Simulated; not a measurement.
# Ba4Te3InSe4Ge2, a composed functional: a self-consistent calculation at fixed positions

Program: an electronic-structure code (development build), plane waves with its own PAW datasets. The cell is a crystal's, with a point defect. It was generated, and needn't be a real material.

## Input

Lengths are in Å, energies in eV and positions fractional. Keys for the starting density, mixing and convergence are left out.

```yaml
crystal:
  lattice:
    - [6.893964, -0.027115, -0.007004]
    - [-0.026632, 6.979831, 0.00408]
    - [-2.773066, 0.015872, 8.498409]
  atoms:
    - { symbol: Ba, position: [0.257162, 0.250014, 0.085127] }
    - { symbol: Ba, position: [0.758453, 0.716123, 0.929584] }
    - { symbol: Te, position: [0.646208, 0.252805, 0.427137] }
    - { symbol: In, position: [0.376479, 0.74509, 0.577582] }
    - { symbol: Se, position: [0.013321, 0.501271, 0.23902] }
    - { symbol: Se, position: [0.998976, 0.989057, 0.7601] }
    - { symbol: Se, position: [0.990397, 0.512636, 0.745548] }
    - { symbol: Se, position: [0.995114, 0.000623, 0.238719] }
    - { symbol: Ge, position: [0.780504, 0.259655, 0.693258] }
    - { symbol: Ge, position: [0.222152, 0.748938, 0.299026] }
    - { symbol: Ba, position: [0.223418, 0.259256, 0.545724] }
    - { symbol: Ba, position: [0.789623, 0.754478, 0.4588] }
    - { symbol: Te, position: [0.594287, 0.234597, 0.873989] }
    - { symbol: Te, position: [0.401251, 0.748982, 0.101837] }
kpoints:
  mp_grid: { grid: [3, 3, 2], shift: [0.0, 0.0, 0.5] }
magnetization:
  spin_polarized: false
scf:
  occupations: { method: fermi_dirac, width: 0.0118 }
  lower_state_search: "off"
hamiltonian:
  pseudopotentials: { kind: paw }
  xc:
    exchange: { pbe: { weight: 1.0, kappa: 1.043, mu: 0.1423 } }
    correlation: { pbe: { weight: 1.0, beta: 0.0513 } }
total_charge: -1
basis:
  ecutwfc: 420
```

## Result

- Free energy: -80083.8839 eV per cell, -5720.2774 eV per atom (its zero depends on the PAW datasets)
- Energy extrapolated to zero smearing: -80083.8816 eV per cell
- Valence electrons: 194
- k-points at the start of the run: 9
- Spin: not polarised

Electrons near each atom are the smooth valence density's integral over a sphere (radii in Å: Ba 1.40, Te 1.40, In 1.40, Se 1.40, Ge 1.40). The spheres may overlap, only waves up to 11 Å⁻¹ are summed, and the values aren't ionic charges.

| Atom | Electrons |
|---|---|
| Ba 1 | 7.40 |
| Ba 2 | 7.45 |
| Te 3 | 14.38 |
| In 4 | 11.62 |
| Se 5 | 15.31 |
| Se 6 | 15.13 |
| Se 7 | 15.27 |
| Se 8 | 15.18 |
| Ge 9 | 13.69 |
| Ge 10 | 13.59 |
| Ba 11 | 7.45 |
| Ba 12 | 7.46 |
| Te 13 | 14.34 |
| Te 14 | 14.30 |

Long-wave Fourier components of the smooth valence density, as its integral over the cell times exp(-iG·r), in electrons:

| h k l | d, Å | Re | Im |
|---|---|---|---|
| 0 0 1 | 8.496 | -8.93 | 0.17 |
| 0 1 0 | 6.980 | -2.04 | -0.37 |
| 1 0 0 | 6.552 | 26.5 | 2.89 |
| 1 0 -1 | 6.205 | 25.5 | -3.06 |
| 0 1 1 | 5.396 | 26.6 | 4.02 |
| 0 1 -1 | 5.390 | -22.9 | 4.97 |
| 1 -1 0 | 4.794 | -31.0 | -3.21 |
| 1 1 0 | 4.760 | 29.6 | 3.60 |
| 1 -1 -1 | 4.655 | 4.40 | 0.75 |
| 1 1 -1 | 4.620 | -9.48 | -0.60 |
| 1 0 1 | 4.549 | -30.7 | -4.85 |
| 0 0 2 | 4.248 | -38.0 | -2.34 |
| 1 0 -2 | 4.212 | -36.2 | 4.42 |
| 1 -1 1 | 3.818 | 16.8 | 0.15 |

This state isn't known to be the ground state.
